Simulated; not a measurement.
# Cl10Pa2, r2SCAN: a self-consistent calculation at fixed positions

Program: an electronic-structure code (development build), plane waves with its own PAW datasets. The cell is strained, with displaced atoms. It was generated, and needn't be a real material.

## Input

Lengths are in Å, energies in eV and positions fractional. Keys for the starting density, mixing and convergence are left out.

```yaml
crystal:
  lattice:
    - [4.057651, 5.46023, -0.034329]
    - [4.143821, -5.520739, -0.036153]
    - [2.355804, -0.01815, -7.964819]
  atoms:
    - { symbol: Cl, position: [0.307196, 0.707525, 0.744571] }
    - { symbol: Cl, position: [0.722977, 0.28423, 0.228171] }
    - { symbol: Cl, position: [0.376303, 0.251911, 0.676189] }
    - { symbol: Cl, position: [0.749623, 0.612785, 0.836523] }
    - { symbol: Cl, position: [0.634304, 0.739644, 0.349496] }
    - { symbol: Cl, position: [0.278479, 0.384871, 0.145766] }
    - { symbol: Cl, position: [0.110021, 0.864296, 0.433247] }
    - { symbol: Cl, position: [0.125808, 0.883608, 0.06087] }
    - { symbol: Cl, position: [0.887797, 0.147669, 0.563721] }
    - { symbol: Cl, position: [0.876617, 0.107892, 0.947763] }
    - { symbol: Pa, position: [0.085115, 0.917571, 0.735416] }
    - { symbol: Pa, position: [0.935783, 0.07666, 0.237558] }
kpoints:
  mp_grid: { grid: [3, 3, 3], shift: [0.5, 0.5, 0.5] }
magnetization:
  spin_polarized: false
scf:
  occupations: { method: fermi_dirac }
  lower_state_search: "off"
hamiltonian:
  pseudopotentials: { kind: paw }
  xc: r2scan
basis:
  ecutwfc: 500
```

## Result

- Free energy: -38174.4015 eV per cell, -3181.2001 eV per atom (its zero depends on the PAW datasets)
- Energy extrapolated to zero smearing: -38174.4015 eV per cell
- Valence electrons: 96
- k-points at the start of the run: 14
- Spin: not polarised

Electrons near each atom are the smooth valence density's integral over a sphere (radii in Å: Cl 1.28, Pa 1.40). The spheres may overlap, only waves up to 11 Å⁻¹ are summed, and the values aren't ionic charges.

| Atom | Electrons |
|---|---|
| Cl 1 | 6.31 |
| Cl 2 | 6.37 |
| Cl 3 | 6.24 |
| Cl 4 | 6.23 |
| Cl 5 | 6.24 |
| Cl 6 | 6.22 |
| Cl 7 | 6.34 |
| Cl 8 | 6.34 |
| Cl 9 | 6.26 |
| Cl 10 | 6.36 |
| Pa 11 | 9.75 |
| Pa 12 | 9.86 |

Long-wave Fourier components of the smooth valence density, as its integral over the cell times exp(-iG·r), in electrons:

| h k l | d, Å | Re | Im |
|---|---|---|---|
| 0 0 1 | 7.944 | 1.37 | 0.50 |
| 0 1 0 | 6.427 | 21.6 | 0.10 |
| 1 0 0 | 6.339 | 22.6 | -0.46 |
| 0 1 1 | 5.709 | -13.5 | -3.35 |
| 1 0 1 | 5.646 | 14.1 | -1.29 |
| 1 -1 0 | 5.490 | 17.8 | -0.89 |
| 1 -1 -1 | 4.517 | -11.3 | 1.46 |
| 1 -1 1 | 4.516 | 12.7 | -0.59 |
| 0 1 -1 | 4.498 | 5.71 | -1.39 |
| 1 0 -1 | 4.468 | -6.93 | 1.71 |
| 1 1 1 | 4.012 | 1.87 | 0.20 |
| 0 0 2 | 3.972 | -16.9 | -3.94 |
| 1 1 0 | 3.922 | 28.9 | -0.88 |
| 0 1 2 | 3.811 | -13.0 | -1.49 |

This state isn't known to be the ground state.
